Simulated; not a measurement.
# B4H8, r2SCAN: a self-consistent calculation at fixed positions

Program: an electronic-structure code (development build), plane waves with its own PAW datasets. The cell is a known structure type with other elements put in, at an estimated volume. It was generated, and needn't be a real material.

## Input

Lengths are in Å, energies in eV and positions fractional. Keys for the starting density, mixing and convergence are left out.

```yaml
crystal:
  lattice:
    - [4.936173, 0.0, 0.0]
    - [0.0, 5.875539, 0.0]
    - [-0.939852, 0.0, 4.239386]
  atoms:
    - { symbol: B, position: [0.631, 0.063, 0.493] }
    - { symbol: B, position: [0.869, 0.563, 0.007] }
    - { symbol: B, position: [0.369, 0.937, 0.507] }
    - { symbol: B, position: [0.131, 0.437, 0.993] }
    - { symbol: H, position: [0.729, 0.2024, 0.6781] }
    - { symbol: H, position: [0.771, 0.7024, 0.8219] }
    - { symbol: H, position: [0.271, 0.7976, 0.3219] }
    - { symbol: H, position: [0.229, 0.2976, 0.1781] }
    - { symbol: H, position: [0.7494, 0.0344, 0.2824] }
    - { symbol: H, position: [0.7506, 0.5344, 0.2176] }
    - { symbol: H, position: [0.2506, 0.9656, 0.7176] }
    - { symbol: H, position: [0.2494, 0.4656, 0.7824] }
kpoints:
  mp_grid: { grid: [4, 3, 4], shift: [0.0, 0.0, 0.5] }
magnetization:
  spin_polarized: false
scf:
  occupations: { method: fermi_dirac }
  lower_state_search: "off"
hamiltonian:
  pseudopotentials: { kind: paw }
  xc: r2scan
basis:
  ecutwfc: 500
```

## Result

- Free energy: -748.2969 eV per cell, -62.3581 eV per atom (its zero depends on the PAW datasets)
- Energy extrapolated to zero smearing: -748.2969 eV per cell
- Valence electrons: 20
- k-points at the start of the run: 16
- Spin: not polarised

Electrons near each atom are the smooth valence density's integral over a sphere (radii in Å: B 1.15, H 0.66). The spheres may overlap, only waves up to 11 Å⁻¹ are summed, and the values aren't ionic charges.

| Atom | Electrons |
|---|---|
| B 1 | 3.35 |
| B 2 | 3.35 |
| B 3 | 3.35 |
| B 4 | 3.35 |
| H 5 | 0.81 |
| H 6 | 0.81 |
| H 7 | 0.81 |
| H 8 | 0.81 |
| H 9 | 0.80 |
| H 10 | 0.80 |
| H 11 | 0.80 |
| H 12 | 0.80 |

Long-wave Fourier components of the smooth valence density, as its integral over the cell times exp(-iG·r), in electrons:

| h k l | d, Å | Re | Im |
|---|---|---|---|
| 1 1 0 | 3.726 | -4.69 | 0.00 |
| 1 -1 0 | 3.726 | -4.69 | 0.00 |
| 1 0 -1 | 3.592 | 3.91 | 0.00 |
| 0 1 1 | 3.438 | -6.99 | 0.00 |
| 0 1 -1 | 3.438 | -6.99 | 0.00 |
| 1 1 -1 | 3.065 | -2.52 | 0.00 |
| 1 -1 -1 | 3.065 | 2.52 | 0.00 |
| 0 2 0 | 2.938 | 4.06 | 0.00 |
| 1 0 1 | 2.888 | 4.23 | 0.00 |
| 1 1 1 | 2.592 | -3.11 | 0.00 |
| 1 -1 1 | 2.592 | 3.11 | 0.00 |
| 1 2 0 | 2.508 | 4.86 | 0.00 |
| 1 -2 0 | 2.508 | -4.86 | 0.00 |
| 0 2 1 | 2.415 | 0.59 | 0.00 |

This state isn't known to be the ground state.
